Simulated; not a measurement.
# Cr2O4H2, a composed functional: a self-consistent calculation at fixed positions

Program: an electronic-structure code (development build), plane waves with its own PAW datasets. The cell is strained, with displaced atoms. It was generated, and needn't be a real material.

## Input

Lengths are in Å, energies in eV and positions fractional. Keys for the starting density, mixing and convergence are left out.

```yaml
crystal:
  lattice:
    - [4.816736, 0.066632, 0.096245]
    - [0.058902, 4.325113, -0.032835]
    - [0.059287, -0.022881, 2.993896]
  atoms:
    - { symbol: Cr, position: [0.985931, 0.23847, 0.987649] }
    - { symbol: Cr, position: [0.530235, 0.757886, 0.548194] }
    - { symbol: O, position: [0.386119, 0.461443, 0.984334] }
    - { symbol: O, position: [0.841209, 0.494579, 0.530776] }
    - { symbol: O, position: [0.668559, 0.997729, 0.976073] }
    - { symbol: O, position: [0.175435, 0.980217, 0.52203] }
    - { symbol: H, position: [0.548216, 0.234324, 0.976636] }
    - { symbol: H, position: [0.018112, 0.822863, 0.518719] }
kpoints:
  mp_grid: { grid: [2, 3, 4], shift: [0, 0, 0] }
magnetization:
  spin_polarized: false
scf:
  occupations: { method: fermi_dirac, width: 0.1094 }
hamiltonian:
  pseudopotentials: { kind: paw }
  xc: { preset: r2scan0, exx: 0.085 }
basis:
  ecutwfc: 500
```

## Result

The hybrid ran on the mesh above. Its free energy and density were then corrected to a 4×4×6 mesh, by adding the change that an r2SCAN run showed between the two meshes.

- Free energy: -9068.0631 eV per cell, -1133.5079 eV per atom (its zero depends on the PAW datasets)
- Valence electrons: 54
- k-points at the start of the run: 14
- Spin: not polarised

Electrons near each atom are the smooth valence density's integral over a sphere (radii in Å: Cr 1.40, O 0.95, H 0.66). The spheres may overlap, only waves up to 11 Å⁻¹ are summed, and the values aren't ionic charges.

| Atom | Electrons |
|---|---|
| Cr 1 | 14.07 |
| Cr 2 | 14.44 |
| O 3 | 5.75 |
| O 4 | 5.78 |
| O 5 | 5.94 |
| O 6 | 5.92 |
| H 7 | 0.86 |
| H 8 | 0.92 |

Long-wave Fourier components of the smooth valence density, as the integral over the cell of the density times exp(-iG·r), in electrons:

| h k l | d, Å | Re | Im |
|---|---|---|---|
| 1 0 0 | 4.812 | -1.17 | 4.19 |
| 0 1 0 | 4.324 | 1.73 | -0.80 |
| 1 1 0 | 3.262 | 0.27 | -18.1 |
| 1 -1 0 | 3.172 | 2.02 | 16.1 |
| 0 0 1 | 2.992 | 0.51 | 6.25 |
| 1 0 1 | 2.588 | 5.37 | -1.24 |
| 1 0 -1 | 2.496 | 7.12 | 2.18 |
| 0 1 -1 | 2.479 | 1.89 | -18.0 |
| 0 1 1 | 2.442 | -1.55 | -17.4 |
| 2 0 0 | 2.406 | 10.5 | -0.97 |
| 1 1 1 | 2.221 | 5.69 | 10.7 |
| 1 -1 1 | 2.219 | -1.50 | 11.1 |
| 1 1 -1 | 2.188 | -0.06 | 11.4 |
| 0 2 0 | 2.162 | -1.88 | 2.64 |

This state isn't known to be the ground state. Spin polarisation was switched off, and a magnetic state may lie much lower.
